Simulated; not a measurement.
# Yb4Bi4Au4, PBE: a self-consistent calculation at fixed positions

Program: an electronic-structure code (development build), plane waves with its own PAW datasets. The cell is disordered. It was generated, and needn't be a real material.

## Input

Lengths are in Å, energies in eV and positions fractional. Keys for the starting density, mixing and convergence are left out.

```yaml
crystal:
  lattice:
    - [7.777879, -1.856304, 0.676938]
    - [-0.42261, 8.062012, -1.068012]
    - [-1.27519, -0.07902, 5.73185]
  atoms:
    - { symbol: Yb, position: [0.133277, 0.300473, 0.768213] }
    - { symbol: Yb, position: [0.824957, 0.890734, 0.539028] }
    - { symbol: Yb, position: [0.426268, 0.954432, 0.344682] }
    - { symbol: Yb, position: [0.55854, 0.562286, 0.040669] }
    - { symbol: Bi, position: [0.964716, 0.565861, 0.048482] }
    - { symbol: Bi, position: [0.682768, 0.294549, 0.696731] }
    - { symbol: Bi, position: [0.380319, 0.577402, 0.503547] }
    - { symbol: Bi, position: [0.167458, 0.876048, 0.862322] }
    - { symbol: Au, position: [0.955801, 0.557696, 0.541914] }
    - { symbol: Au, position: [0.093257, 0.102397, 0.249198] }
    - { symbol: Au, position: [0.770551, 0.243413, 0.201505] }
    - { symbol: Au, position: [0.536164, 0.901509, 0.852345] }
kpoints:
  mp_grid: { grid: [3, 3, 3], shift: [0.0, 0.5, 0.5] }
magnetization:
  spin_polarized: false
scf:
  occupations: { method: fermi_dirac }
  lower_state_search: "off"
hamiltonian:
  pseudopotentials: { kind: paw }
  xc: pbe
basis:
  ecutwfc: 420
```

## Result

- Free energy: -157366.8393 eV per cell, -13113.9033 eV per atom (its zero depends on the PAW datasets)
- Energy extrapolated to zero smearing: -157366.6106 eV per cell
- Valence electrons: 232
- k-points at the start of the run: 14
- Spin: not polarised

Electrons near each atom are the smooth valence density's integral over a sphere (radii in Å: Yb 1.40, Bi 1.40, Au 1.40). The spheres may overlap, only waves up to 11 Å⁻¹ are summed, and the values aren't ionic charges.

| Atom | Electrons |
|---|---|
| Yb 1 | 21.97 |
| Yb 2 | 21.97 |
| Yb 3 | 22.00 |
| Yb 4 | 22.00 |
| Bi 5 | 12.92 |
| Bi 6 | 12.87 |
| Bi 7 | 12.87 |
| Bi 8 | 12.91 |
| Au 9 | 17.86 |
| Au 10 | 17.75 |
| Au 11 | 17.73 |
| Au 12 | 17.81 |

Long-wave Fourier components of the smooth valence density, as its integral over the cell times exp(-iG·r), in electrons:

| h k l | d, Å | Re | Im |
|---|---|---|---|
| 0 1 0 | 7.672 | 5.49 | 4.25 |
| 1 0 0 | 7.565 | 5.38 | 12.2 |
| 1 -1 0 | 6.493 | -13.0 | 14.5 |
| 0 0 1 | 5.736 | -7.15 | 6.00 |
| 0 1 -1 | 5.037 | -11.2 | 7.45 |
| 1 0 -1 | 5.003 | -20.0 | -12.5 |
| 1 1 0 | 4.704 | -9.93 | -32.8 |
| 1 -1 1 | 4.301 | -8.67 | -2.06 |
| 1 -1 -1 | 4.297 | 16.1 | -13.6 |
| 0 1 1 | 4.251 | -20.5 | -20.9 |
| 1 0 1 | 4.234 | -8.59 | 4.56 |
| 1 1 -1 | 4.092 | 37.2 | -9.53 |
| 1 -2 0 | 3.954 | -15.8 | 2.67 |
| 2 -1 0 | 3.910 | 19.9 | -27.9 |

This state isn't known to be the ground state.
